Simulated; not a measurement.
# Li2CoSO4, r2SCAN: a self-consistent calculation at fixed positions

Program: an electronic-structure code (development build), plane waves with its own PAW datasets. The cell is a crystal's, with a point defect. It was generated, and needn't be a real material.

## Input

Lengths are in Å, energies in eV and positions fractional. Keys for the starting density, mixing and convergence are left out.

```yaml
crystal:
  lattice:
    - [4.285004, 2.479847, 0.003418]
    - [-1.469886, 2.551815, -0.009741]
    - [1.439282, 0.814221, 4.744311]
  atoms:
    - { symbol: Li, position: [0.008998, 0.997331, 5.8e-05] }
    - { symbol: Li, position: [0.503621, 0.499695, 0.001923] }
    - { symbol: Co, position: [0.99778, 0.499736, 0.496354] }
    - { symbol: S, position: [0.500453, 0.996521, 0.508559] }
    - { symbol: O, position: [0.259489, 0.504941, 0.721549] }
    - { symbol: O, position: [0.763164, 0.997712, 0.724212] }
    - { symbol: O, position: [0.237281, 0.019002, 0.282784] }
    - { symbol: O, position: [0.733396, 0.50255, 0.289566] }
kpoints:
  mp_grid: { grid: [4, 6, 4], shift: [0.5, 0.0, 0.5] }
magnetization:
  spin_polarized: false
scf:
  occupations: { method: gaussian, width: 0.0414 }
  lower_state_search: "off"
hamiltonian:
  pseudopotentials: { kind: paw }
  xc: r2scan
total_charge: 1
basis:
  ecutwfc: 500
```

## Result

- Free energy: -8729.9697 eV per cell, -1091.2462 eV per atom (its zero depends on the PAW datasets)
- Energy extrapolated to zero smearing: -8729.9697 eV per cell
- Valence electrons: 52
- k-points at the start of the run: 48
- Spin: not polarised

Electrons near each atom are the smooth valence density's integral over a sphere (radii in Å: Li 1.40, Co 1.39, S 1.32, O 0.95). The spheres may overlap, only waves up to 11 Å⁻¹ are summed, and the values aren't ionic charges.

| Atom | Electrons |
|---|---|
| Li 1 | 3.11 |
| Li 2 | 3.12 |
| Co 3 | 17.32 |
| S 4 | 5.49 |
| O 5 | 5.65 |
| O 6 | 5.65 |
| O 7 | 5.65 |
| O 8 | 5.66 |

Long-wave Fourier components of the smooth valence density, as its integral over the cell times exp(-iG·r), in electrons:

| h k l | d, Å | Re | Im |
|---|---|---|---|
| 0 0 1 | 4.743 | -18.2 | -0.04 |
| 1 0 0 | 4.674 | 10.7 | 0.10 |
| 1 0 1 | 4.066 | -10.7 | -0.64 |
| 0 1 0 | 2.945 | -10.1 | -0.21 |
| 1 0 -1 | 2.887 | -9.91 | -0.17 |
| 0 1 -1 | 2.509 | 10.4 | -0.29 |
| 1 1 0 | 2.496 | -8.67 | -0.30 |
| 0 1 1 | 2.494 | 9.27 | 0.43 |
| 1 -1 0 | 2.487 | -7.73 | -0.22 |
| 1 0 2 | 2.469 | 9.16 | 0.84 |
| 2 0 1 | 2.439 | -8.70 | -0.78 |
| 1 -1 1 | 2.388 | 0.87 | -0.20 |
| 1 1 1 | 2.383 | 0.99 | 1.08 |
| 0 0 2 | 2.372 | 2.05 | 1.08 |

This state isn't known to be the ground state.
